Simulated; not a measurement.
# Gd2In2Au4, PBE: a self-consistent calculation at fixed positions

Program: an electronic-structure code (development build), plane waves with its own PAW datasets. The cell matches entry 1510413 of the Crystallography Open Database, at 1.050 times its volume per atom.

## Input

Lengths are in Å, energies in eV and positions fractional. Keys for the starting density, mixing and convergence are left out.

```yaml
crystal:
  lattice:
    - [0.0, 3.52628471, 3.52628471]
    - [3.52628471, 0.0, 3.52628471]
    - [7.05256941, 7.05256941, 0.0]
  atoms:
    - { symbol: Gd, position: [0.5, 0.5, 0.25], spin: 7.0 }
    - { symbol: Gd, position: [0.5, 0.5, 0.75], spin: -7.0 }
    - { symbol: In, position: [0.0, 0.0, 0.0] }
    - { symbol: In, position: [0.0, 0.0, 0.5] }
    - { symbol: Au, position: [0.25, 0.25, 0.125] }
    - { symbol: Au, position: [0.25, 0.25, 0.625] }
    - { symbol: Au, position: [0.75, 0.75, 0.375] }
    - { symbol: Au, position: [0.75, 0.75, 0.875] }
kpoints:
  mp_grid: { grid: [5, 5, 3], shift: [0.0, 0.0, 0.5] }
magnetization:
  spin_polarized: true
scf:
  occupations: { method: fermi_dirac }
hamiltonian:
  pseudopotentials: { kind: paw }
  xc: pbe
basis:
  ecutwfc: 420
```

## Result

- Free energy: -82463.1398 eV per cell, -10307.8925 eV per atom (its zero depends on the PAW datasets)
- Energy extrapolated to zero smearing: -82463.0716 eV per cell
- Valence electrons: 138
- k-points at the start of the run: 24
- Spin: collinear
- Total spin moment of the cell: about 0.0 μB

Electrons near each atom are the smooth valence density's integral over a sphere (radii in Å: Gd 1.40, In 1.40, Au 1.40). The spheres may overlap, only waves up to 11 Å⁻¹ are summed, and the values aren't ionic charges. The spin moments are the program's own, from other spheres that don't overlap.

| Atom | Electrons | Spin moment, μB |
|---|---|---|
| Gd 1 | 15.73 | 6.95 |
| Gd 2 | 15.73 | -6.95 |
| In 3 | 11.43 | 0.00 |
| In 4 | 11.43 | 0.00 |
| Au 5 | 17.86 | 0.00 |
| Au 6 | 17.86 | 0.00 |
| Au 7 | 17.86 | 0.00 |
| Au 8 | 17.86 | 0.00 |

Long-wave Fourier components of the smooth valence density, as its integral over the cell times exp(-iG·r), in electrons:

| h k l | d, Å | Re | Im |
|---|---|---|---|
| 0 1 0 | 4.072 | -6.98 | 0.00 |
| 1 0 0 | 4.072 | -6.98 | 0.00 |
| 1 1 2 | 4.072 | -6.98 | 0.00 |
| 0 0 2 | 4.072 | -6.97 | 0.00 |
| 0 1 2 | 3.526 | -12.5 | 0.00 |
| 1 0 2 | 3.526 | -12.5 | 0.00 |
| 1 1 0 | 3.526 | -12.5 | 0.00 |
| 1 2 2 | 2.494 | 68.5 | 0.00 |
| 1 -1 0 | 2.494 | 68.5 | 0.00 |
| 2 1 2 | 2.494 | 68.5 | 0.00 |
| 1 1 4 | 2.494 | 68.5 | 0.00 |
| 1 0 -2 | 2.494 | 68.5 | 0.00 |
| 0 1 -2 | 2.494 | 68.5 | 0.00 |
| 0 2 2 | 2.126 | -3.94 | 0.00 |

This state isn't known to be the ground state.
